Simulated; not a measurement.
# Y2O2Ca2, a composed functional: a self-consistent calculation at fixed positions

Program: an electronic-structure code (development build), plane waves with its own PAW datasets. The cell is a known structure type with other elements put in, then strained and with its atoms displaced. It was generated, and needn't be a real material.

## Input

Lengths are in Å, energies in eV and positions fractional. Keys for the starting density, mixing and convergence are left out.

```yaml
crystal:
  lattice:
    - [3.899423, 0.039357, -0.015281]
    - [0.039357, 3.977499, 0.1051]
    - [-0.028766, 0.197839, 7.422753]
  atoms:
    - { symbol: "Y", position: [0.000328, 0.485559, 0.168969] }
    - { symbol: "Y", position: [0.499443, 0.012778, 0.837627] }
    - { symbol: O, position: [0.008167, 0.999815, 0.993035] }
    - { symbol: O, position: [0.465752, 0.509761, 0.001741] }
    - { symbol: Ca, position: [0.97044, 0.496305, 0.599324] }
    - { symbol: Ca, position: [0.524808, 0.000553, 0.35166] }
kpoints:
  mp_grid: { grid: [5, 5, 3], shift: [0.0, 0.5, 0.0] }
magnetization:
  spin_polarized: false
scf:
  occupations: { method: fermi_dirac }
  lower_state_search: "off"
hamiltonian:
  pseudopotentials: { kind: paw }
  xc: { exchange: r2scan, correlation: pbesol }
basis:
  ecutwfc: 500
```

## Result

- Free energy: -12526.4011 eV per cell, -2087.7335 eV per atom (its zero depends on the PAW datasets)
- Energy extrapolated to zero smearing: -12526.3503 eV per cell
- Valence electrons: 54
- k-points at the start of the run: 38
- Spin: not polarised

Electrons near each atom are the smooth valence density's integral over a sphere (radii in Å: Y 1.40, O 0.95, Ca 1.40). The spheres may overlap, only waves up to 11 Å⁻¹ are summed, and the values aren't ionic charges.

| Atom | Electrons |
|---|---|
| Y 1 | 9.01 |
| Y 2 | 8.97 |
| O 3 | 5.74 |
| O 4 | 5.74 |
| Ca 5 | 8.59 |
| Ca 6 | 8.65 |

Long-wave Fourier components of the smooth valence density, as its integral over the cell times exp(-iG·r), in electrons:

| h k l | d, Å | Re | Im |
|---|---|---|---|
| 0 0 1 | 7.415 | 8.45 | -1.96 |
| 0 1 0 | 3.973 | 0.07 | -0.94 |
| 1 0 0 | 3.899 | 0.02 | 0.85 |
| 0 0 2 | 3.707 | 4.30 | 0.72 |
| 0 1 1 | 3.582 | 1.53 | 2.23 |
| 1 0 -1 | 3.463 | -1.45 | -0.99 |
| 1 0 1 | 3.439 | -1.25 | -4.64 |
| 0 1 -1 | 3.427 | 1.51 | -2.29 |
| 1 1 0 | 2.811 | -11.1 | 0.15 |
| 0 1 2 | 2.785 | -2.95 | 19.4 |
| 1 -1 0 | 2.755 | -11.0 | 0.95 |
| 1 0 -2 | 2.698 | 2.64 | 16.1 |
| 1 0 2 | 2.675 | 2.95 | -18.1 |
| 1 1 1 | 2.656 | 11.1 | 2.03 |

This state isn't known to be the ground state.
